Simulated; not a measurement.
# Cl2B2N2H10, r2SCAN: a self-consistent calculation at fixed positions

Program: an electronic-structure code (development build), plane waves with its own PAW datasets. The cell is strained, with displaced atoms. It was generated, and needn't be a real material.

## Input

Lengths are in Å, energies in eV and positions fractional. Keys for the starting density, mixing and convergence are left out.

```yaml
crystal:
  lattice:
    - [3.334139, 2.996955, 0.097781]
    - [3.37406, -3.042132, 0.039682]
    - [-0.170039, -0.081331, -8.175714]
  atoms:
    - { symbol: Cl, position: [0.66149, 0.336934, 0.149553] }
    - { symbol: Cl, position: [0.344638, 0.659615, 0.648223] }
    - { symbol: B, position: [0.85644, 0.15476, 0.97982] }
    - { symbol: B, position: [0.154098, 0.845659, 0.472361] }
    - { symbol: "N", position: [0.111205, 0.927565, 0.041181] }
    - { symbol: "N", position: [0.892377, 0.12911, 0.541659] }
    - { symbol: H, position: [0.978334, 0.339909, 0.897261] }
    - { symbol: H, position: [0.032431, 0.680068, 0.407838] }
    - { symbol: H, position: [0.698292, 0.031492, 0.919687] }
    - { symbol: H, position: [0.309359, 0.972051, 0.410644] }
    - { symbol: H, position: [0.203697, 0.791126, 0.937718] }
    - { symbol: H, position: [0.788762, 0.197793, 0.451227] }
    - { symbol: H, position: [0.003202, 0.738488, 0.118299] }
    - { symbol: H, position: [0.98657, 0.255293, 0.613734] }
    - { symbol: H, position: [0.25661, 0.983814, 0.10985] }
    - { symbol: H, position: [0.732629, 0.000669, 0.618337] }
kpoints:
  mp_grid: { grid: [4, 4, 3], shift: [0.0, 0.0, 0.0] }
magnetization:
  spin_polarized: false
scf:
  occupations: { method: fermi_dirac }
  lower_state_search: "off"
hamiltonian:
  pseudopotentials: { kind: paw }
  xc: r2scan
basis:
  ecutwfc: 500
```

## Result

- Free energy: -3414.2537 eV per cell, -213.3909 eV per atom (its zero depends on the PAW datasets)
- Energy extrapolated to zero smearing: -3414.2537 eV per cell
- Valence electrons: 40
- k-points at the start of the run: 26
- Spin: not polarised

Electrons near each atom are the smooth valence density's integral over a sphere (radii in Å: Cl 1.28, B 1.15, N 1.02, H 0.66). The spheres may overlap, only waves up to 11 Å⁻¹ are summed, and the values aren't ionic charges.

| Atom | Electrons |
|---|---|
| Cl 1 | 6.38 |
| Cl 2 | 6.37 |
| B 3 | 3.96 |
| B 4 | 3.73 |
| N 5 | 5.53 |
| N 6 | 5.60 |
| H 7 | 0.76 |
| H 8 | 0.90 |
| H 9 | 0.95 |
| H 10 | 0.90 |
| H 11 | 0.79 |
| H 12 | 1.21 |
| H 13 | 0.65 |
| H 14 | 1.12 |
| H 15 | 1.22 |
| H 16 | 0.70 |

Long-wave Fourier components of the smooth valence density, as its integral over the cell times exp(-iG·r), in electrons:

| h k l | d, Å | Re | Im |
|---|---|---|---|
| 0 0 1 | 8.169 | -0.05 | -0.04 |
| 0 1 0 | 4.518 | 6.24 | -1.21 |
| 1 0 0 | 4.455 | 6.17 | 0.02 |
| 0 0 2 | 4.085 | 10.7 | -10.8 |
| 1 0 -1 | 3.983 | -2.94 | 2.19 |
| 0 1 -1 | 3.975 | 4.01 | -2.17 |
| 0 1 1 | 3.932 | -2.38 | -2.89 |
| 1 0 1 | 3.844 | 3.13 | 1.93 |
| 1 1 0 | 3.352 | 18.9 | -1.46 |
| 1 1 -1 | 3.147 | -0.28 | -0.18 |
| 1 0 -2 | 3.076 | 7.72 | -1.86 |
| 1 1 1 | 3.057 | -0.09 | -0.36 |
| 0 1 -2 | 3.050 | 8.92 | -2.11 |
| 1 -1 0 | 3.019 | -5.19 | 0.40 |

This state isn't known to be the ground state.
